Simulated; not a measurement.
# Ga2O6La2, LDA: a self-consistent calculation at fixed positions

Program: an electronic-structure code (development build), plane waves with its own PAW datasets. The cell is disordered. It was generated, and needn't be a real material.

## Input

Lengths are in Å, energies in eV and positions fractional. Keys for the starting density, mixing and convergence are left out.

```yaml
crystal:
  lattice:
    - [4.959603, -1.377242, 0.328332]
    - [-0.331299, 5.032807, -0.067666]
    - [-0.349573, 0.045325, 5.416793]
  atoms:
    - { symbol: Ga, position: [0.643096, 0.296111, 0.922231] }
    - { symbol: Ga, position: [0.661323, 0.982777, 0.600601] }
    - { symbol: O, position: [0.948085, 0.958818, 0.353307] }
    - { symbol: O, position: [0.561964, 0.812687, 0.038882] }
    - { symbol: O, position: [0.255857, 0.892312, 0.449831] }
    - { symbol: O, position: [0.298626, 0.352032, 0.062505] }
    - { symbol: O, position: [0.617422, 0.175814, 0.281443] }
    - { symbol: O, position: [0.949267, 0.624293, 0.358292] }
    - { symbol: La, position: [0.297788, 0.406473, 0.533629] }
    - { symbol: La, position: [0.085153, 0.836124, 0.924745] }
kpoints:
  mp_grid: { grid: [4, 4, 4], shift: [0.0, 0.5, 0.5] }
magnetization:
  spin_polarized: false
scf:
  occupations: { method: gaussian, width: 0.0107 }
  lower_state_search: "off"
hamiltonian:
  pseudopotentials: { kind: paw }
  xc: lda
basis:
  ecutwfc: 420
```

## Result

- Free energy: -22890.4320 eV per cell, -2289.0432 eV per atom (its zero depends on the PAW datasets)
- Energy extrapolated to zero smearing: -22890.4320 eV per cell
- Valence electrons: 84
- k-points at the start of the run: 32
- Spin: not polarised

Electrons near each atom are the smooth valence density's integral over a sphere (radii in Å: Ga 1.40, O 0.95, La 1.40). The spheres may overlap, only waves up to 11 Å⁻¹ are summed, and the values aren't ionic charges.

| Atom | Electrons |
|---|---|
| Ga 1 | 12.32 |
| Ga 2 | 12.41 |
| O 3 | 5.52 |
| O 4 | 5.41 |
| O 5 | 5.55 |
| O 6 | 5.53 |
| O 7 | 5.50 |
| O 8 | 5.44 |
| La 9 | 8.23 |
| La 10 | 8.23 |

Long-wave Fourier components of the smooth valence density, as the integral over the cell of the density times exp(-iG·r), in electrons:

| h k l | d, Å | Re | Im |
|---|---|---|---|
| 0 0 1 | 5.428 | -2.25 | -2.09 |
| 1 0 0 | 4.868 | -9.51 | 6.15 |
| 0 1 0 | 4.761 | 12.2 | -2.97 |
| 1 -1 0 | 4.159 | -6.23 | -4.36 |
| 1 0 -1 | 3.626 | -2.50 | 8.39 |
| 1 0 1 | 3.622 | -9.70 | -4.12 |
| 0 1 -1 | 3.581 | -11.5 | -7.57 |
| 0 1 1 | 3.577 | -7.12 | -5.33 |
| 1 -1 1 | 3.302 | -2.26 | -11.5 |
| 1 -1 -1 | 3.301 | 5.22 | -5.88 |
| 1 1 0 | 2.951 | 2.82 | 21.2 |
| 0 0 2 | 2.714 | 16.4 | 7.16 |
| 1 1 -1 | 2.594 | 7.34 | -5.58 |
| 1 1 1 | 2.591 | 6.82 | -2.26 |

This state isn't known to be the ground state.
